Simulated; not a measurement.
# SbSm, r2SCAN: a self-consistent calculation at fixed positions

Program: an electronic-structure code (development build), plane waves with its own PAW datasets. The cell is strained, with displaced atoms. It was generated, and needn't be a real material.

## Input

Lengths are in Å, energies in eV and positions fractional. Keys for the starting density, mixing and convergence are left out.

```yaml
crystal:
  lattice:
    - [0.002103, 3.0312, 3.181421]
    - [3.17209, -0.031689, 3.215213]
    - [3.089966, 2.982868, 0.050435]
  atoms:
    - { symbol: Sb, position: [0.970646, 0.994059, 0.108884] }
    - { symbol: Sm, position: [0.531517, 0.571607, 0.45093] }
kpoints:
  mp_grid: { grid: [5, 5, 5], shift: [0.5, 0.0, 0.0] }
magnetization:
  spin_polarized: false
scf:
  occupations: { method: fermi_dirac }
  lower_state_search: standard
hamiltonian:
  pseudopotentials: { kind: paw }
  xc: r2scan
basis:
  ecutwfc: 500
```

## Result

- Free energy: -14753.9211 eV per cell, -7376.9606 eV per atom (its zero depends on the PAW datasets)
- Energy extrapolated to zero smearing: -14753.8256 eV per cell
- Valence electrons: 31
- k-points at the start of the run: 63
- Spin: not polarised

Electrons near each atom are the smooth valence density's integral over a sphere (radii in Å: Sb 1.40, Sm 1.40). The spheres may overlap, only waves up to 11 Å⁻¹ are summed, and the values aren't ionic charges.

| Atom | Electrons |
|---|---|
| Sb 1 | 13.42 |
| Sm 2 | 13.76 |

Long-wave Fourier components of the smooth valence density, as its integral over the cell times exp(-iG·r), in electrons:

| h k l | d, Å | Re | Im |
|---|---|---|---|
| 0 1 0 | 3.643 | 1.19 | 4.83 |
| 1 0 0 | 3.594 | 0.20 | 3.87 |
| 1 1 1 | 3.592 | -0.32 | -1.22 |
| 0 0 1 | 3.518 | -1.60 | -9.48 |
| 1 1 0 | 3.172 | 16.4 | -3.40 |
| 0 1 1 | 3.128 | 16.3 | -6.86 |
| 1 0 1 | 3.022 | 16.5 | -3.37 |
| 1 2 1 | 2.258 | 10.4 | -7.14 |
| 1 -1 0 | 2.203 | 12.2 | 2.43 |
| 1 0 -1 | 2.198 | 9.41 | 2.07 |
| 2 1 1 | 2.195 | 11.3 | -4.81 |
| 0 1 -1 | 2.182 | 9.10 | 0.21 |
| 1 1 2 | 2.146 | 8.33 | -5.94 |
| 1 2 0 | 1.917 | 3.11 | 5.65 |

This state isn't known to be the ground state.
